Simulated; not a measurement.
# Ge2, PBE: a self-consistent calculation at fixed positions

Program: an electronic-structure code (development build), plane waves with its own PAW datasets. The cell is a known structure type with other elements put in, then strained and with its atoms displaced. It was generated, and needn't be a real material.

## Input

Lengths are in Å, energies in eV and positions fractional. Keys for the starting density, mixing and convergence are left out.

```yaml
crystal:
  lattice:
    - [-0.036054, 2.789983, 2.810226]
    - [2.895584, -0.072525, 2.846697]
    - [2.869846, 2.800717, -0.046788]
  atoms:
    - { symbol: Ge, position: [0.993957, 0.010096, 0.985686] }
    - { symbol: Ge, position: [0.258322, 0.247972, 0.25321] }
kpoints:
  mp_grid: { grid: [6, 5, 5], shift: [0.0, 0.5, 0.5] }
magnetization:
  spin_polarized: false
scf:
  occupations: { method: fermi_dirac, width: 0.0882 }
  lower_state_search: "off"
hamiltonian:
  pseudopotentials: { kind: paw }
  xc: pbe
basis:
  ecutwfc: 420
```

## Result

- Free energy: -8589.9223 eV per cell, -4294.9612 eV per atom (its zero depends on the PAW datasets)
- Energy extrapolated to zero smearing: -8589.9201 eV per cell
- Valence electrons: 28
- k-points at the start of the run: 76
- Spin: not polarised

Electrons near each atom are the smooth valence density's integral over a sphere (radii in Å: Ge 1.40). The spheres may overlap, only waves up to 11 Å⁻¹ are summed, and the values aren't ionic charges.

| Atom | Electrons |
|---|---|
| Ge 1 | 13.01 |
| Ge 2 | 13.01 |

Long-wave Fourier components of the smooth valence density, as its integral over the cell times exp(-iG·r), in electrons:

| h k l | d, Å | Re | Im |
|---|---|---|---|
| 0 1 0 | 3.356 | 10.4 | -10.9 |
| 0 0 1 | 3.316 | 9.99 | -9.32 |
| 1 0 0 | 3.298 | 9.67 | -9.81 |
| 1 1 1 | 3.243 | 10.7 | 10.7 |
| 0 1 1 | 2.900 | 0.00 | 0.32 |
| 1 1 0 | 2.851 | 0.00 | 0.13 |
| 1 0 1 | 2.830 | -0.05 | 1.86 |
| 1 -1 0 | 2.048 | 14.8 | 0.27 |
| 0 1 -1 | 2.039 | 14.7 | -0.89 |
| 1 0 -1 | 2.037 | 14.7 | -0.62 |
| 1 2 1 | 2.029 | 14.7 | -0.34 |
| 1 1 2 | 2.004 | 14.5 | 0.54 |
| 2 1 1 | 1.980 | 14.3 | -0.07 |
| 0 2 1 | 1.756 | 6.43 | 6.23 |

This state isn't known to be the ground state.
